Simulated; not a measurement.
# O6B2Sm2, r2SCAN: a self-consistent calculation at fixed positions

Program: an electronic-structure code (development build), plane waves with its own PAW datasets. The cell is a known structure type with other elements put in, at an estimated volume. It was generated, and needn't be a real material.

## Input

Lengths are in Å, energies in eV and positions fractional. Keys for the starting density, mixing and convergence are left out.

```yaml
crystal:
  lattice:
    - [6.304458, 0.0, 0.0]
    - [0.0, 5.049128, 0.0]
    - [-1.27708, 0.0, 3.956276]
  atoms:
    - { symbol: O, position: [0.38, 0.25, 0.319] }
    - { symbol: O, position: [0.62, 0.75, 0.681] }
    - { symbol: B, position: [0.257, 0.25, 0.002] }
    - { symbol: B, position: [0.743, 0.75, 0.998] }
    - { symbol: Sm, position: [0.776, 0.25, 0.62] }
    - { symbol: Sm, position: [0.224, 0.75, 0.38] }
    - { symbol: O, position: [0.174, 0.02, 0.839] }
    - { symbol: O, position: [0.826, 0.52, 0.161] }
    - { symbol: O, position: [0.826, 0.98, 0.161] }
    - { symbol: O, position: [0.174, 0.48, 0.839] }
kpoints:
  mp_grid: { grid: [3, 4, 5], shift: [0.0, 0.0, 0.5] }
magnetization:
  spin_polarized: false
scf:
  occupations: { method: cold, width: 0.2102 }
hamiltonian:
  pseudopotentials: { kind: paw }
  xc: r2scan
basis:
  ecutwfc: 500
```

## Result

- Free energy: -20245.8575 eV per cell, -2024.5857 eV per atom (its zero depends on the PAW datasets)
- Energy extrapolated to zero smearing: -20245.8329 eV per cell
- Valence electrons: 74
- k-points at the start of the run: 24
- Spin: not polarised

Electrons near each atom are the smooth valence density's integral over a sphere (radii in Å: O 0.95, B 1.15, Sm 1.40). The spheres may overlap, only waves up to 11 Å⁻¹ are summed, and the values aren't ionic charges.

| Atom | Electrons |
|---|---|
| O 1 | 5.94 |
| O 2 | 5.94 |
| B 3 | 5.80 |
| B 4 | 5.80 |
| Sm 5 | 13.44 |
| Sm 6 | 13.44 |
| O 7 | 5.90 |
| O 8 | 5.90 |
| O 9 | 5.90 |
| O 10 | 5.90 |

Long-wave Fourier components of the smooth valence density, as the integral over the cell of the density times exp(-iG·r), in electrons:

| h k l | d, Å | Re | Im |
|---|---|---|---|
| 1 0 0 | 6.000 | 6.27 | 0.00 |
| 0 0 1 | 3.956 | -5.62 | 0.00 |
| 1 0 -1 | 3.899 | 10.8 | 0.00 |
| 1 1 0 | 3.863 | 8.17 | 0.00 |
| 1 -1 0 | 3.863 | -8.17 | 0.00 |
| 0 1 1 | 3.114 | 5.62 | 0.00 |
| 0 1 -1 | 3.114 | -5.62 | 0.00 |
| 1 1 -1 | 3.086 | -22.6 | 0.00 |
| 1 -1 -1 | 3.086 | 22.6 | 0.00 |
| 2 0 0 | 3.000 | -28.7 | 0.00 |
| 1 0 1 | 2.917 | 1.72 | 0.00 |
| 2 0 -1 | 2.849 | -13.2 | 0.00 |
| 2 1 0 | 2.579 | 11.4 | 0.00 |
| 2 -1 0 | 2.579 | -11.4 | 0.00 |

This state isn't known to be the ground state. Spin polarisation was switched off, and a magnetic state may lie much lower.
